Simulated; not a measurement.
# Tl4Rh2Sr2, PBEsol: a self-consistent calculation at fixed positions

Program: an electronic-structure code (development build), plane waves with its own PAW datasets. The cell is a known structure type with other elements put in, then strained and with its atoms displaced. It was generated, and needn't be a real material.

## Input

Lengths are in Å, energies in eV and positions fractional. Keys for the starting density, mixing and convergence are left out.

```yaml
crystal:
  lattice:
    - [4.357291, -0.016488, 0.009937]
    - [2.19883, -5.340752, 0.049086]
    - [-0.018008, 0.065311, -7.899591]
  atoms:
    - { symbol: Tl, position: [0.190695, 0.712727, 0.466611] }
    - { symbol: Tl, position: [0.837028, 0.28325, 0.95457] }
    - { symbol: Tl, position: [0.846343, 0.296849, 0.552822] }
    - { symbol: Tl, position: [0.07226, 0.706083, 0.044238] }
    - { symbol: Rh, position: [0.327666, 0.415961, 0.737825] }
    - { symbol: Rh, position: [0.691912, 0.568642, 0.230361] }
    - { symbol: Sr, position: [0.4411, 0.162296, 0.27756] }
    - { symbol: Sr, position: [0.536514, 0.846122, 0.711556] }
kpoints:
  mp_grid: { grid: [5, 4, 3], shift: [0.0, 0.5, 0.5] }
magnetization:
  spin_polarized: false
scf:
  occupations: { method: fermi_dirac }
  lower_state_search: "off"
hamiltonian:
  pseudopotentials: { kind: paw }
  xc: pbesol
basis:
  ecutwfc: 420
```

## Result

- Free energy: -64845.6365 eV per cell, -8105.7046 eV per atom (its zero depends on the PAW datasets)
- Energy extrapolated to zero smearing: -64845.5743 eV per cell
- Valence electrons: 106
- k-points at the start of the run: 30
- Spin: not polarised

Electrons near each atom are the smooth valence density's integral over a sphere (radii in Å: Tl 1.40, Rh 1.40, Sr 1.40). The spheres may overlap, only waves up to 11 Å⁻¹ are summed, and the values aren't ionic charges.

| Atom | Electrons |
|---|---|
| Tl 1 | 11.53 |
| Tl 2 | 11.45 |
| Tl 3 | 11.54 |
| Tl 4 | 11.43 |
| Rh 5 | 16.38 |
| Rh 6 | 16.33 |
| Sr 7 | 8.14 |
| Sr 8 | 8.20 |

Long-wave Fourier components of the smooth valence density, as its integral over the cell times exp(-iG·r), in electrons:

| h k l | d, Å | Re | Im |
|---|---|---|---|
| 0 0 1 | 7.899 | -2.86 | 1.41 |
| 0 1 0 | 5.332 | -28.2 | -1.47 |
| 0 1 -1 | 4.454 | -13.4 | -0.18 |
| 0 1 1 | 4.386 | 9.89 | 0.85 |
| 1 1 0 | 4.044 | 10.2 | 0.35 |
| 1 0 0 | 4.023 | -1.56 | 2.57 |
| 0 0 2 | 3.949 | -6.65 | -7.67 |
| 1 1 -1 | 3.615 | 8.02 | -0.49 |
| 1 0 1 | 3.588 | 18.2 | 5.17 |
| 1 1 1 | 3.585 | -13.2 | 3.99 |
| 1 0 -1 | 3.582 | -6.30 | 8.15 |
| 0 1 -2 | 3.199 | 4.51 | -2.11 |
| 0 1 2 | 3.149 | 12.4 | 6.74 |
| 1 1 -2 | 2.840 | 22.1 | -1.24 |

This state isn't known to be the ground state.
